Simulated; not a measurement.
# Ag2Ce2, PBE: a self-consistent calculation at fixed positions

Program: an electronic-structure code (development build), plane waves with its own PAW datasets. The cell matches entry 1509184 of the Crystallography Open Database, at 1.020 times its volume per atom.

## Input

Lengths are in Å, energies in eV and positions fractional. Keys for the starting density, mixing and convergence are left out.

```yaml
crystal:
  lattice:
    - [3.76385515, 0.0, 3.83633377]
    - [0.0, 3.76385515, 0.0]
    - [3.76385515, 0.0, -3.83633377]
  atoms:
    - { symbol: Ag, position: [0.0, 0.0, 0.0] }
    - { symbol: Ag, position: [0.5, 0.0, 0.5] }
    - { symbol: Ce, position: [0.0, 0.5, 0.5] }
    - { symbol: Ce, position: [0.5, 0.5, 0.0] }
kpoints:
  mp_grid: { grid: [4, 5, 4], shift: [0.5, 0.0, 0.5] }
magnetization:
  spin_polarized: true
scf:
  occupations: { method: gaussian, width: 0.2103 }
hamiltonian:
  pseudopotentials: { kind: paw }
  xc: pbe
basis:
  ecutwfc: 420
```

## Result

- Free energy: -28332.7080 eV per cell, -7083.1770 eV per atom (its zero depends on the PAW datasets)
- Energy extrapolated to zero smearing: -28332.5336 eV per cell
- Valence electrons: 62
- k-points at the start of the run: 18
- Spin: collinear
- Total spin moment of the cell: about 2.4 μB

Electrons near each atom are the smooth valence density's integral over a sphere (radii in Å: Ag 1.40, Ce 1.40). The spheres may overlap, only waves up to 11 Å⁻¹ are summed, and the values aren't ionic charges. The spin moments are the program's own, from other spheres that don't overlap.

| Atom | Electrons | Spin moment, μB |
|---|---|---|
| Ag 1 | 18.08 | 0.02 |
| Ag 2 | 18.08 | 0.02 |
| Ce 3 | 9.29 | 1.03 |
| Ce 4 | 9.29 | 1.03 |

Long-wave Fourier components of the smooth valence density, as its integral over the cell times exp(-iG·r), in electrons:

| h k l | d, Å | Re | Im |
|---|---|---|---|
| 1 0 -1 | 3.836 | 16.5 | 0.00 |
| 0 1 0 | 3.764 | 16.6 | 0.00 |
| 1 0 1 | 3.764 | 16.6 | 0.00 |
| 0 0 2 | 2.687 | 30.5 | 0.00 |
| 1 1 -1 | 2.687 | 30.5 | 0.00 |
| 1 -1 -1 | 2.687 | 30.5 | 0.00 |
| 2 0 0 | 2.687 | 30.5 | 0.00 |
| 1 1 1 | 2.661 | 30.1 | 0.00 |
| 1 -1 1 | 2.661 | 30.1 | 0.00 |
| 0 1 2 | 2.187 | 14.0 | 0.00 |
| 0 1 -2 | 2.187 | 14.0 | 0.00 |
| 2 1 0 | 2.187 | 14.0 | 0.00 |
| 2 -1 0 | 2.187 | 14.0 | 0.00 |
| 2 0 -2 | 1.918 | 18.2 | 0.00 |

This state isn't known to be the ground state. An open f shell has many self-consistent states, and a run often ends in a higher one.
